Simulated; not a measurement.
# Nd2Ag2Sn2, r2SCAN: a self-consistent calculation at fixed positions

Program: an electronic-structure code (development build), plane waves with its own PAW datasets. The cell is a known structure type with other elements put in, at an estimated volume. It was generated, and needn't be a real material.

## Input

Lengths are in Å, energies in eV and positions fractional. Keys for the starting density, mixing and convergence are left out.

```yaml
crystal:
  lattice:
    - [2.369972, 4.104911, 0.0]
    - [-2.369972, 4.104911, 0.0]
    - [0.0, 0.0, 7.423409]
  atoms:
    - { symbol: Nd, position: [0.0, 0.0, 0.0] }
    - { symbol: Nd, position: [0.0, 0.0, 0.5] }
    - { symbol: Ag, position: [0.3333, 0.3334, 0.6907] }
    - { symbol: Ag, position: [0.6666, 0.6667, 0.1907] }
    - { symbol: Sn, position: [0.3333, 0.3334, 0.2802] }
    - { symbol: Sn, position: [0.6666, 0.6667, 0.7802] }
kpoints:
  mp_grid: { grid: [5, 5, 3], shift: [0.0, 0.0, 0.5] }
magnetization:
  spin_polarized: false
scf:
  occupations: { method: fermi_dirac }
  lower_state_search: standard
hamiltonian:
  pseudopotentials: { kind: paw }
  xc: r2scan
basis:
  ecutwfc: 500
```

## Result

- Free energy: -41973.6746 eV per cell, -6995.6124 eV per atom (its zero depends on the PAW datasets)
- Energy extrapolated to zero smearing: -41973.2864 eV per cell
- Valence electrons: 94
- k-points at the start of the run: 24
- Spin: not polarised

Electrons near each atom are the smooth valence density's integral over a sphere (radii in Å: Nd 1.40, Ag 1.40, Sn 1.40). The spheres may overlap, only waves up to 11 Å⁻¹ are summed, and the values aren't ionic charges.

| Atom | Electrons |
|---|---|
| Nd 1 | 11.52 |
| Nd 2 | 11.52 |
| Ag 3 | 18.21 |
| Ag 4 | 18.21 |
| Sn 5 | 12.43 |
| Sn 6 | 12.43 |

Long-wave Fourier components of the smooth valence density, as its integral over the cell times exp(-iG·r), in electrons:

| h k l | d, Å | Re | Im |
|---|---|---|---|
| 1 0 0 | 4.105 | -7.54 | 0.00 |
| 0 1 0 | 4.105 | -7.54 | 0.00 |
| 1 1 0 | 4.105 | -7.52 | 0.00 |
| 0 0 2 | 3.712 | -22.7 | -12.4 |
| 1 0 1 | 3.592 | 6.81 | 12.1 |
| 1 0 -1 | 3.592 | -6.81 | 12.1 |
| 0 1 1 | 3.592 | 6.81 | 12.1 |
| 0 1 -1 | 3.592 | -6.81 | 12.1 |
| 1 1 1 | 3.592 | -6.80 | -12.1 |
| 1 1 -1 | 3.592 | 6.80 | -12.1 |
| 0 1 2 | 2.753 | 27.3 | 5.18 |
| 0 1 -2 | 2.753 | 27.3 | -5.19 |
| 1 0 2 | 2.753 | 27.3 | 5.19 |
| 1 0 -2 | 2.753 | 27.3 | -5.18 |

This state isn't known to be the ground state.
